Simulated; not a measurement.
# LiRhF6, PBE: a self-consistent calculation at fixed positions

Program: an electronic-structure code (development build), plane waves with its own PAW datasets. The cell is a known structure type with other elements put in, at an estimated volume. It was generated, and needn't be a real material.

## Input

Lengths are in Å, energies in eV and positions fractional. Keys for the starting density, mixing and convergence are left out.

```yaml
crystal:
  lattice:
    - [2.508442, 4.344749, 0.0]
    - [-2.508442, 4.344749, 0.0]
    - [-2.508442, 1.448246, 4.501982]
  atoms:
    - { symbol: Li, position: [0.5, 0.0, 0.5] }
    - { symbol: Rh, position: [0.0, 0.0, 0.0] }
    - { symbol: F, position: [0.238, 0.1248, 0.7609] }
    - { symbol: F, position: [0.6372, 0.4771, 0.7609] }
    - { symbol: F, position: [0.8857, 0.8763, 0.7609] }
    - { symbol: F, position: [0.762, 0.8752, 0.2391] }
    - { symbol: F, position: [0.3628, 0.5229, 0.2391] }
    - { symbol: F, position: [0.1143, 0.1237, 0.2391] }
kpoints:
  mp_grid: { grid: [4, 5, 4], shift: [0.5, 0.5, 0.5] }
magnetization:
  spin_polarized: false
scf:
  occupations: { method: fermi_dirac, width: 0.0128 }
  lower_state_search: "off"
hamiltonian:
  pseudopotentials: { kind: paw }
  xc: pbe
basis:
  ecutwfc: 420
```

## Result

- Free energy: -11455.4665 eV per cell, -1431.9333 eV per atom (its zero depends on the PAW datasets)
- Energy extrapolated to zero smearing: -11455.4615 eV per cell
- Valence electrons: 62
- k-points at the start of the run: 40
- Spin: not polarised

Electrons near each atom are the smooth valence density's integral over a sphere (radii in Å: Li 1.40, Rh 1.40, F 0.96). The spheres may overlap, only waves up to 11 Å⁻¹ are summed, and the values aren't ionic charges.

| Atom | Electrons |
|---|---|
| Li 1 | 3.37 |
| Rh 2 | 17.52 |
| F 3 | 6.69 |
| F 4 | 6.69 |
| F 5 | 6.69 |
| F 6 | 6.69 |
| F 7 | 6.69 |
| F 8 | 6.69 |

Long-wave Fourier components of the smooth valence density, as its integral over the cell times exp(-iG·r), in electrons:

| h k l | d, Å | Re | Im |
|---|---|---|---|
| 0 0 1 | 4.502 | 13.5 | 0.00 |
| 0 1 1 | 4.136 | 12.7 | 0.00 |
| 1 1 0 | 4.136 | 12.7 | 0.00 |
| 1 0 0 | 4.136 | 12.7 | 0.00 |
| 1 1 1 | 3.654 | 18.9 | 0.00 |
| 0 1 0 | 3.654 | 18.9 | 0.00 |
| 1 0 -1 | 3.654 | 18.8 | 0.00 |
| 0 1 2 | 2.666 | 6.92 | 0.00 |
| 1 0 1 | 2.666 | 6.92 | 0.00 |
| 1 1 -1 | 2.666 | 6.92 | 0.00 |
| 1 2 1 | 2.508 | -3.03 | 0.00 |
| 1 -1 -1 | 2.508 | -3.03 | 0.00 |
| 2 1 0 | 2.508 | -3.03 | 0.00 |
| 1 1 2 | 2.294 | 5.29 | 0.00 |

This state isn't known to be the ground state.
